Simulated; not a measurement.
# Ce2Se2Al8, PBE: a self-consistent calculation at fixed positions

Program: an electronic-structure code (development build), plane waves with its own PAW datasets. The cell is a slab in vacuum. It was generated, and needn't be a real material.

## Input

Lengths are in Å, energies in eV and positions fractional. Keys for the starting density, mixing and convergence are left out.

```yaml
crystal:
  lattice:
    - [7.166801, 0.0, 0.0]
    - [0.101631, -8.777799, 0.0]
    - [0.0, 0.0, 13.4077]
  atoms:
    - { symbol: Ce, position: [0.744866, 0.271416, 0.091432] }
    - { symbol: Ce, position: [0.247619, 0.832608, 0.168859] }
    - { symbol: Se, position: [0.757674, 0.63917, 0.207569] }
    - { symbol: Se, position: [0.245587, 0.476023, 0.059755] }
    - { symbol: Al, position: [0.951352, 0.637841, 0.023224] }
    - { symbol: Al, position: [0.453011, 0.470791, 0.231143] }
    - { symbol: Al, position: [0.061887, 0.474197, 0.224313] }
    - { symbol: Al, position: [0.540788, 0.625332, 0.029054] }
    - { symbol: Al, position: [0.755187, 0.906515, 0.151647] }
    - { symbol: Al, position: [0.243093, 0.206765, 0.10552] }
    - { symbol: Al, position: [0.005275, 0.114784, 0.288541] }
    - { symbol: Al, position: [0.503085, 0.126543, 0.290599] }
kpoints:
  mp_grid: { grid: [3, 2, 1], shift: [0.5, 0.0, 0.0] }
magnetization:
  spin_polarized: false
scf:
  occupations: { method: fermi_dirac }
  lower_state_search: "off"
hamiltonian:
  pseudopotentials: { kind: paw }
  xc: pbe
basis:
  ecutwfc: 420
```

## Result

- Free energy: -28383.8774 eV per cell, -2365.3231 eV per atom (its zero depends on the PAW datasets)
- Energy extrapolated to zero smearing: -28383.4836 eV per cell
- Valence electrons: 80
- k-points at the start of the run: 4
- Spin: not polarised

Electrons near each atom are the smooth valence density's integral over a sphere (radii in Å: Ce 1.40, Se 1.40, Al 1.40). The spheres may overlap, only waves up to 11 Å⁻¹ are summed, and the values aren't ionic charges.

| Atom | Electrons |
|---|---|
| Ce 1 | 9.24 |
| Ce 2 | 9.23 |
| Se 3 | 15.04 |
| Se 4 | 15.17 |
| Al 5 | 1.83 |
| Al 6 | 1.87 |
| Al 7 | 1.93 |
| Al 8 | 1.86 |
| Al 9 | 1.83 |
| Al 10 | 1.87 |
| Al 11 | 1.64 |
| Al 12 | 1.64 |

Long-wave Fourier components of the smooth valence density, as its integral over the cell times exp(-iG·r), in electrons:

| h k l | d, Å | Re | Im |
|---|---|---|---|
| 0 0 1 | 13.408 | 42.3 | -52.6 |
| 0 1 0 | 8.778 | -22.8 | 6.52 |
| 0 1 1 | 7.344 | -9.12 | 10.8 |
| 0 1 -1 | 7.344 | -26.4 | -10.8 |
| 1 0 0 | 7.166 | 1.01 | -0.35 |
| 0 0 2 | 6.704 | -7.08 | -39.1 |
| 1 0 1 | 6.320 | 5.37 | -6.67 |
| 1 0 -1 | 6.320 | -4.27 | -5.19 |
| 1 1 0 | 5.583 | -1.11 | 1.95 |
| 1 -1 0 | 5.520 | 0.40 | -0.09 |
| 0 1 2 | 5.328 | -3.00 | -0.82 |
| 0 1 -2 | 5.328 | -10.1 | -25.8 |
| 1 1 1 | 5.154 | -2.32 | 10.2 |
| 1 1 -1 | 5.154 | 7.66 | 5.18 |

This state isn't known to be the ground state.
